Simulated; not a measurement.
# Ta4O10, r2SCAN: a self-consistent calculation at fixed positions

Program: an electronic-structure code (development build), plane waves with its own PAW datasets. The cell is strained, with displaced atoms. It was generated, and needn't be a real material.

## Input

Lengths are in Å, energies in eV and positions fractional. Keys for the starting density, mixing and convergence are left out.

```yaml
crystal:
  lattice:
    - [6.62251191, 2.39637285, 0.108145]
    - [6.62930675, -2.41427137, 0.08193563]
    - [1.33199975, -0.03083479, -5.23414158]
  atoms:
    - { symbol: Ta, position: [0.39487472, 0.88432864, 0.74700338] }
    - { symbol: Ta, position: [0.08449059, 0.64604362, 0.75195928] }
    - { symbol: Ta, position: [0.60101302, 0.11180626, 0.25843555] }
    - { symbol: Ta, position: [0.89963044, 0.38465622, 0.24894907] }
    - { symbol: O, position: [0.08974766, 0.91041293, 0.75734282] }
    - { symbol: O, position: [0.9035537, 0.09260662, 0.23507766] }
    - { symbol: O, position: [0.44993348, 0.31391893, 0.0231127] }
    - { symbol: O, position: [0.67571277, 0.55368155, 0.49531991] }
    - { symbol: O, position: [0.54857239, 0.67233951, 0.96356725] }
    - { symbol: O, position: [0.3393484, 0.43493721, 0.5222159] }
    - { symbol: O, position: [0.71116889, 0.88216219, 0.63259574] }
    - { symbol: O, position: [0.11187546, 0.28140433, 0.86214705] }
    - { symbol: O, position: [0.29950926, 0.10750882, 0.37155229] }
    - { symbol: O, position: [0.86773406, 0.74809048, 0.14622944] }
kpoints:
  mp_grid: { grid: [4, 4, 4], shift: [0.0, 0.0, 0.5] }
magnetization:
  spin_polarized: false
scf:
  occupations: { method: gaussian, width: 0.0217 }
  lower_state_search: "off"
hamiltonian:
  pseudopotentials: { kind: paw }
  xc: r2scan
basis:
  ecutwfc: 500
```

## Result

- Free energy: -45469.0530 eV per cell, -3247.7895 eV per atom (its zero depends on the PAW datasets)
- Energy extrapolated to zero smearing: -45469.0530 eV per cell
- Valence electrons: 112
- k-points at the start of the run: 32
- Spin: not polarised

Electrons near each atom are the smooth valence density's integral over a sphere (radii in Å: Ta 1.40, O 0.95). The spheres may overlap, only waves up to 11 Å⁻¹ are summed, and the values aren't ionic charges.

| Atom | Electrons |
|---|---|
| Ta 1 | 13.53 |
| Ta 2 | 12.37 |
| Ta 3 | 13.51 |
| Ta 4 | 12.23 |
| O 5 | 5.81 |
| O 6 | 5.73 |
| O 7 | 6.31 |
| O 8 | 6.08 |
| O 9 | 6.46 |
| O 10 | 6.01 |
| O 11 | 5.88 |
| O 12 | 5.79 |
| O 13 | 5.85 |
| O 14 | 5.88 |

Long-wave Fourier components of the smooth valence density, as its integral over the cell times exp(-iG·r), in electrons:

| h k l | d, Å | Re | Im |
|---|---|---|---|
| 1 1 0 | 6.445 | -11.7 | 0.57 |
| 0 0 1 | 5.253 | -0.58 | 1.03 |
| 1 1 1 | 4.634 | 3.99 | 1.44 |
| 0 1 0 | 4.507 | 3.12 | 0.96 |
| 1 0 0 | 4.507 | -0.95 | 1.49 |
| 1 1 -1 | 3.674 | -0.50 | -1.16 |
| 0 1 1 | 3.587 | -25.5 | -0.72 |
| 1 0 1 | 3.547 | 24.5 | 0.24 |
| 1 0 -1 | 3.306 | -17.3 | -0.56 |
| 0 1 -1 | 3.275 | 22.5 | 0.38 |
| 2 2 0 | 3.222 | -28.9 | 0.06 |
| 1 2 0 | 3.204 | 1.68 | 2.54 |
| 2 1 0 | 3.204 | 4.15 | -0.57 |
| 2 2 1 | 3.085 | -1.79 | -1.91 |

This state isn't known to be the ground state.
